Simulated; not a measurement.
# NNa3Sn8, PBE: a self-consistent calculation at fixed positions

Program: an electronic-structure code (development build), plane waves with its own PAW datasets. The cell is a known structure type with other elements put in, at an estimated volume. It was generated, and needn't be a real material.

## Input

Lengths are in Å, energies in eV and positions fractional. Keys for the starting density, mixing and convergence are left out.

```yaml
crystal:
  lattice:
    - [0.0, 6.457932, 0.0]
    - [6.457932, 0.0, 0.0]
    - [3.228966, 3.228966, -6.437282]
  atoms:
    - { symbol: "N", position: [0.0, 0.0, 0.0] }
    - { symbol: Na, position: [0.25, 0.75, 0.5] }
    - { symbol: Na, position: [0.75, 0.25, 0.5] }
    - { symbol: Na, position: [0.5, 0.5, 0.0] }
    - { symbol: Sn, position: [0.35021, 0.35021, 0.76618] }
    - { symbol: Sn, position: [0.35021, 0.88361, 0.76618] }
    - { symbol: Sn, position: [0.88361, 0.88361, 0.76618] }
    - { symbol: Sn, position: [0.88361, 0.35021, 0.76618] }
    - { symbol: Sn, position: [0.64979, 0.11639, 0.23382] }
    - { symbol: Sn, position: [0.64979, 0.64979, 0.23382] }
    - { symbol: Sn, position: [0.11639, 0.64979, 0.23382] }
    - { symbol: Sn, position: [0.11639, 0.11639, 0.23382] }
kpoints:
  mp_grid: { grid: [3, 3, 3], shift: [0.0, 0.0, 0.5] }
magnetization:
  spin_polarized: false
scf:
  occupations: { method: fermi_dirac }
  lower_state_search: "off"
hamiltonian:
  pseudopotentials: { kind: paw }
  xc: pbe
basis:
  ecutwfc: 420
```

## Result

- Free energy: -53031.8571 eV per cell, -4419.3214 eV per atom (its zero depends on the PAW datasets)
- Energy extrapolated to zero smearing: -53031.7320 eV per cell
- Valence electrons: 144
- k-points at the start of the run: 6
- Spin: not polarised

Electrons near each atom are the smooth valence density's integral over a sphere (radii in Å: N 1.02, Na 1.40, Sn 1.40). The spheres may overlap, only waves up to 11 Å⁻¹ are summed, and the values aren't ionic charges.

| Atom | Electrons |
|---|---|
| N 1 | 4.53 |
| Na 2 | 8.67 |
| Na 3 | 8.67 |
| Na 4 | 8.66 |
| Sn 5 | 12.25 |
| Sn 6 | 12.25 |
| Sn 7 | 12.25 |
| Sn 8 | 12.25 |
| Sn 9 | 12.25 |
| Sn 10 | 12.25 |
| Sn 11 | 12.25 |
| Sn 12 | 12.25 |

Long-wave Fourier components of the smooth valence density, as its integral over the cell times exp(-iG·r), in electrons:

| h k l | d, Å | Re | Im |
|---|---|---|---|
| 0 0 1 | 6.437 | 6.23 | 0.00 |
| 0 1 0 | 5.772 | 3.74 | 0.00 |
| 0 1 1 | 5.772 | 3.74 | 0.00 |
| 1 0 0 | 5.772 | 3.74 | 0.00 |
| 1 0 1 | 5.772 | 3.74 | 0.00 |
| 1 1 1 | 4.566 | -2.54 | 0.00 |
| 1 -1 0 | 4.566 | -2.54 | 0.00 |
| 1 1 0 | 3.724 | 25.5 | 0.00 |
| 1 1 2 | 3.724 | 25.5 | 0.00 |
| 1 -1 1 | 3.724 | 25.5 | 0.00 |
| 1 -1 -1 | 3.724 | 25.5 | 0.00 |
| 0 1 2 | 3.574 | -7.99 | 0.00 |
| 0 1 -1 | 3.574 | -7.99 | 0.00 |
| 1 0 2 | 3.574 | -7.99 | 0.00 |

This state isn't known to be the ground state.
